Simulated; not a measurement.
# Pt2Sn2, r2SCAN: a self-consistent calculation at fixed positions

Program: an electronic-structure code (development build), plane waves with its own PAW datasets. The cell is a known structure type with other elements put in, at an estimated volume, with no exact symmetry. It was generated, and needn't be a real material.

## Input

Lengths are in Å, energies in eV and positions fractional. Keys for the starting density, mixing and convergence are left out.

```yaml
crystal:
  lattice:
    - [4.31631785, -0.03170132, 0.10917564]
    - [-2.18561234, 3.66531687, 0.0623161]
    - [0.14482098, 0.17906228, 5.45749797]
  atoms:
    - { symbol: Pt, position: [0.135095, 0.08691, 0.014423] }
    - { symbol: Pt, position: [0.959428, 0.006524, 0.536965] }
    - { symbol: Sn, position: [0.469829, 0.684676, 0.270609] }
    - { symbol: Sn, position: [0.665062, 0.295562, 0.789915] }
kpoints:
  mp_grid: { grid: [5, 5, 4], shift: [0.0, 0.5, 0.0] }
magnetization:
  spin_polarized: false
scf:
  occupations: { method: gaussian, width: 0.0564 }
  lower_state_search: "off"
hamiltonian:
  pseudopotentials: { kind: paw }
  xc: r2scan
basis:
  ecutwfc: 500
```

## Result

- Free energy: -37151.2714 eV per cell, -9287.8179 eV per atom (its zero depends on the PAW datasets)
- Energy extrapolated to zero smearing: -37151.2695 eV per cell
- Valence electrons: 64
- k-points at the start of the run: 51
- Spin: not polarised

Electrons near each atom are the smooth valence density's integral over a sphere (radii in Å: Pt 1.40, Sn 1.40). The spheres may overlap, only waves up to 11 Å⁻¹ are summed, and the values aren't ionic charges.

| Atom | Electrons |
|---|---|
| Pt 1 | 17.31 |
| Pt 2 | 17.16 |
| Sn 3 | 12.35 |
| Sn 4 | 12.55 |

Long-wave Fourier components of the smooth valence density, as its integral over the cell times exp(-iG·r), in electrons:

| h k l | d, Å | Re | Im |
|---|---|---|---|
| 0 0 1 | 5.443 | 1.72 | 1.89 |
| 1 -1 0 | 3.739 | 20.2 | 2.30 |
| 1 0 0 | 3.683 | 6.67 | -0.01 |
| 0 1 0 | 3.643 | 17.1 | -7.54 |
| 1 0 1 | 3.167 | -13.4 | -3.55 |
| 0 1 1 | 3.124 | 13.4 | -5.69 |
| 1 -1 1 | 3.099 | 11.5 | -15.0 |
| 1 -1 -1 | 3.065 | -14.2 | -3.33 |
| 1 0 -1 | 2.946 | 6.40 | -14.4 |
| 0 1 -1 | 2.940 | -15.7 | -10.6 |
| 0 0 2 | 2.722 | 4.83 | -0.69 |
| 1 0 2 | 2.275 | 18.0 | -15.0 |
| 0 1 2 | 2.252 | 17.8 | -10.6 |
| 1 -1 2 | 2.213 | 17.0 | -8.11 |

This state isn't known to be the ground state.
